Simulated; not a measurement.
# O3PbTi, r2SCANh: a self-consistent calculation at fixed positions

Program: an electronic-structure code (development build), plane waves with its own PAW datasets. The cell matches entry 1521255 of the Crystallography Open Database, at 1.000 times its volume per atom.

## Input

Lengths are in Å, energies in eV and positions fractional. Keys for the starting density, mixing and convergence are left out.

```yaml
crystal:
  lattice:
    - [3.9039, 0.0, 0.0]
    - [0.0, 3.9039, 0.0]
    - [0.0, 0.0, 4.1348]
  atoms:
    - { symbol: O, position: [0.5, 0.0, 0.613] }
    - { symbol: O, position: [0.0, 0.5, 0.613] }
    - { symbol: O, position: [0.5, 0.5, 0.1339] }
    - { symbol: Pb, position: [0.0, 0.0, 0.0] }
    - { symbol: Ti, position: [0.5, 0.5, 0.5281] }
kpoints:
  mp_grid: { grid: [3, 3, 3], shift: [0, 0, 0] }
magnetization:
  spin_polarized: false
scf:
  occupations: { method: fermi_dirac }
hamiltonian:
  pseudopotentials: { kind: paw }
  xc: r2scanh
basis:
  ecutwfc: 500
```

## Result

The hybrid ran on the mesh above. Its free energy and density were then corrected to a 5×5×4 mesh, by adding the change that an r2SCAN run showed between the two meshes.

- Free energy: -16133.4919 eV per cell, -3226.6984 eV per atom (its zero depends on the PAW datasets)
- Valence electrons: 44
- k-points at the start of the run: 6
- Spin: not polarised

Electrons near each atom are the smooth valence density's integral over a sphere (radii in Å: O 0.95, Pb 1.40, Ti 1.40). The spheres may overlap, only waves up to 11 Å⁻¹ are summed, and the values aren't ionic charges.

| Atom | Electrons |
|---|---|
| O 1 | 5.76 |
| O 2 | 5.76 |
| O 3 | 5.85 |
| Pb 4 | 11.81 |
| Ti 5 | 12.46 |

Long-wave Fourier components of the smooth valence density, as its integral over the cell times exp(-iG·r), in electrons:

| h k l | d, Å | Re | Im |
|---|---|---|---|
| 0 0 1 | 4.135 | -3.51 | 4.41 |
| 0 1 0 | 3.904 | -4.32 | 0.00 |
| 1 0 0 | 3.904 | -4.32 | 0.00 |
| 0 1 1 | 2.839 | 10.9 | 2.04 |
| 0 1 -1 | 2.839 | 10.9 | -2.04 |
| 1 0 1 | 2.839 | 10.9 | 2.04 |
| 1 0 -1 | 2.839 | 10.9 | -2.04 |
| 1 1 0 | 2.760 | 9.20 | 0.00 |
| 1 -1 0 | 2.760 | 9.20 | 0.00 |
| 1 1 1 | 2.296 | 7.77 | -6.53 |
| 1 1 -1 | 2.296 | 7.77 | 6.53 |
| 1 -1 1 | 2.296 | 7.77 | -6.53 |
| 1 -1 -1 | 2.296 | 7.77 | 6.53 |
| 0 0 2 | 2.067 | 9.75 | -11.3 |

This state isn't known to be the ground state.
